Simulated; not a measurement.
# Lu10Ge6, r2SCAN: a self-consistent calculation at fixed positions

Program: an electronic-structure code (development build), plane waves with its own PAW datasets. The cell is a known structure type with other elements put in, then strained and with its atoms displaced. It was generated, and needn't be a real material.

## Input

Lengths are in Å, energies in eV and positions fractional. Keys for the starting density, mixing and convergence are left out.

```yaml
crystal:
  lattice:
    - [8.358572, -0.033721, -0.054697]
    - [-4.208489, 7.304271, 0.151112]
    - [-0.036924, 0.096473, 5.847938]
  atoms:
    - { symbol: Lu, position: [0.247687, 0.012673, 0.263153] }
    - { symbol: Lu, position: [0.250414, 0.256629, 0.731934] }
    - { symbol: Lu, position: [0.008574, 0.26073, 0.257033] }
    - { symbol: Lu, position: [0.793445, 0.023274, 0.732071] }
    - { symbol: Lu, position: [0.754756, 0.768807, 0.253206] }
    - { symbol: Lu, position: [0.996046, 0.761604, 0.739666] }
    - { symbol: Lu, position: [0.319837, 0.656148, 0.993798] }
    - { symbol: Lu, position: [0.670153, 0.325176, 0.481383] }
    - { symbol: Lu, position: [0.637378, 0.326618, 0.981948] }
    - { symbol: Lu, position: [0.343521, 0.65762, 0.491875] }
    - { symbol: Ge, position: [0.617069, 0.983712, 0.259926] }
    - { symbol: Ge, position: [0.638056, 0.635564, 0.74682] }
    - { symbol: Ge, position: [0.992754, 0.608522, 0.250929] }
    - { symbol: Ge, position: [0.371737, 0.99268, 0.760539] }
    - { symbol: Ge, position: [0.367612, 0.372508, 0.236576] }
    - { symbol: Ge, position: [0.010354, 0.379705, 0.742534] }
kpoints:
  mp_grid: { grid: [3, 3, 3], shift: [0.5, 0.0, 0.5] }
magnetization:
  spin_polarized: false
scf:
  occupations: { method: fermi_dirac }
  lower_state_search: "off"
hamiltonian:
  pseudopotentials: { kind: paw }
  xc: r2scan
basis:
  ecutwfc: 500
```

## Result

- Free energy: -173266.4525 eV per cell, -10829.1533 eV per atom (its zero depends on the PAW datasets)
- Energy extrapolated to zero smearing: -173266.3357 eV per cell
- Valence electrons: 334
- k-points at the start of the run: 14
- Spin: not polarised

Electrons near each atom are the smooth valence density's integral over a sphere (radii in Å: Lu 1.40, Ge 1.40). The spheres may overlap, only waves up to 11 Å⁻¹ are summed, and the values aren't ionic charges.

| Atom | Electrons |
|---|---|
| Lu 1 | 22.88 |
| Lu 2 | 22.94 |
| Lu 3 | 22.94 |
| Lu 4 | 22.91 |
| Lu 5 | 22.90 |
| Lu 6 | 22.93 |
| Lu 7 | 22.99 |
| Lu 8 | 22.99 |
| Lu 9 | 22.97 |
| Lu 10 | 23.02 |
| Ge 11 | 13.18 |
| Ge 12 | 13.21 |
| Ge 13 | 13.12 |
| Ge 14 | 13.15 |
| Ge 15 | 13.30 |
| Ge 16 | 13.26 |

Long-wave Fourier components of the smooth valence density, as its integral over the cell times exp(-iG·r), in electrons:

| h k l | d, Å | Re | Im |
|---|---|---|---|
| 0 1 0 | 7.284 | -10.1 | -6.24 |
| 1 -1 0 | 7.274 | -0.07 | 5.26 |
| 1 0 0 | 7.226 | -5.17 | -4.48 |
| 0 0 1 | 5.845 | -9.51 | -0.54 |
| 0 1 1 | 4.635 | -4.17 | 1.98 |
| 1 -1 -1 | 4.619 | -3.67 | -8.76 |
| 1 0 1 | 4.557 | -5.46 | 0.84 |
| 1 0 -1 | 4.532 | -4.26 | -9.75 |
| 1 -1 1 | 4.496 | 1.82 | -1.55 |
| 0 1 -1 | 4.486 | -4.56 | 0.79 |
| 1 -2 0 | 4.213 | 16.3 | -8.33 |
| 1 1 0 | 4.185 | 8.09 | 8.05 |
| 2 -1 0 | 4.179 | 13.3 | 9.72 |
| 0 2 0 | 3.642 | -52.4 | 2.29 |

This state isn't known to be the ground state.
